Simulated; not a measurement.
# Cs2O4H6, BLYP: a self-consistent calculation at fixed positions

Program: an electronic-structure code (development build), plane waves with its own PAW datasets. The cell is a known structure type with other elements put in, at an estimated volume, with no exact symmetry. It was generated, and needn't be a real material.

## Input

Lengths are in Å, energies in eV and positions fractional. Keys for the starting density, mixing and convergence are left out.

```yaml
crystal:
  lattice:
    - [-3.953e-05, 4.45815476, -0.00059498]
    - [4.45848722, -3.953e-05, 0.00065276]
    - [2.22807189, 2.23010821, -7.86903215]
  atoms:
    - { symbol: Cs, position: [0.866153, 0.126065, 0.753749] }
    - { symbol: Cs, position: [0.124868, 0.874871, 0.252255] }
    - { symbol: O, position: [0.705172, 0.459212, 0.090428] }
    - { symbol: O, position: [0.457683, 0.708949, 0.59027] }
    - { symbol: O, position: [0.294723, 0.537791, 0.912066] }
    - { symbol: O, position: [0.542379, 0.303981, 0.411834] }
    - { symbol: H, position: [0.626717, 0.368564, 0.250192] }
    - { symbol: H, position: [0.379705, 0.634479, 0.744283] }
    - { symbol: H, position: [0.498435, 0.502271, 0.001588] }
    - { symbol: H, position: [0.501007, 0.993196, 0.500442] }
    - { symbol: H, position: [0.997793, 0.502869, 0.997528] }
    - { symbol: H, position: [0.491808, 0.496779, 0.500716] }
kpoints:
  mp_grid: { grid: [4, 4, 3], shift: [0.0, 0.0, 0.0] }
magnetization:
  spin_polarized: false
scf:
  occupations: { method: fermi_dirac }
hamiltonian:
  pseudopotentials: { kind: paw }
  xc: blyp
basis:
  ecutwfc: 420
```

## Result

- Free energy: -13753.9193 eV per cell, -1146.1599 eV per atom (its zero depends on the PAW datasets)
- Energy extrapolated to zero smearing: -13753.9193 eV per cell
- Valence electrons: 48
- k-points at the start of the run: 26
- Spin: not polarised

Electrons near each atom are the smooth valence density's integral over a sphere (radii in Å: Cs 1.40, O 0.95, H 0.66). The spheres may overlap, only waves up to 11 Å⁻¹ are summed, and the values aren't ionic charges.

| Atom | Electrons |
|---|---|
| Cs 1 | 6.69 |
| Cs 2 | 6.69 |
| O 3 | 5.73 |
| O 4 | 5.75 |
| O 5 | 5.71 |
| O 6 | 5.73 |
| H 7 | 0.72 |
| H 8 | 0.73 |
| H 9 | 0.66 |
| H 10 | 0.65 |
| H 11 | 0.65 |
| H 12 | 0.67 |

Long-wave Fourier components of the smooth valence density, as its integral over the cell times exp(-iG·r), in electrons:

| h k l | d, Å | Re | Im |
|---|---|---|---|
| 0 0 1 | 7.869 | 0.06 | -0.01 |
| 0 1 0 | 4.290 | -8.72 | 0.04 |
| 1 0 1 | 4.290 | 8.24 | -0.13 |
| 0 1 1 | 4.289 | -8.13 | -0.03 |
| 1 0 0 | 4.289 | -8.71 | 0.18 |
| 0 0 2 | 3.934 | 1.29 | 0.18 |
| 0 1 -1 | 3.398 | -4.88 | -0.47 |
| 1 0 2 | 3.398 | -4.61 | 0.04 |
| 0 1 2 | 3.397 | -4.62 | -0.12 |
| 1 0 -1 | 3.397 | 5.06 | 0.28 |
| 1 -1 0 | 3.152 | 0.39 | 0.03 |
| 1 1 1 | 3.152 | -0.42 | -0.03 |
| 1 -1 1 | 2.927 | -16.2 | -0.22 |
| 1 1 0 | 2.926 | 16.0 | -0.02 |

This state isn't known to be the ground state.
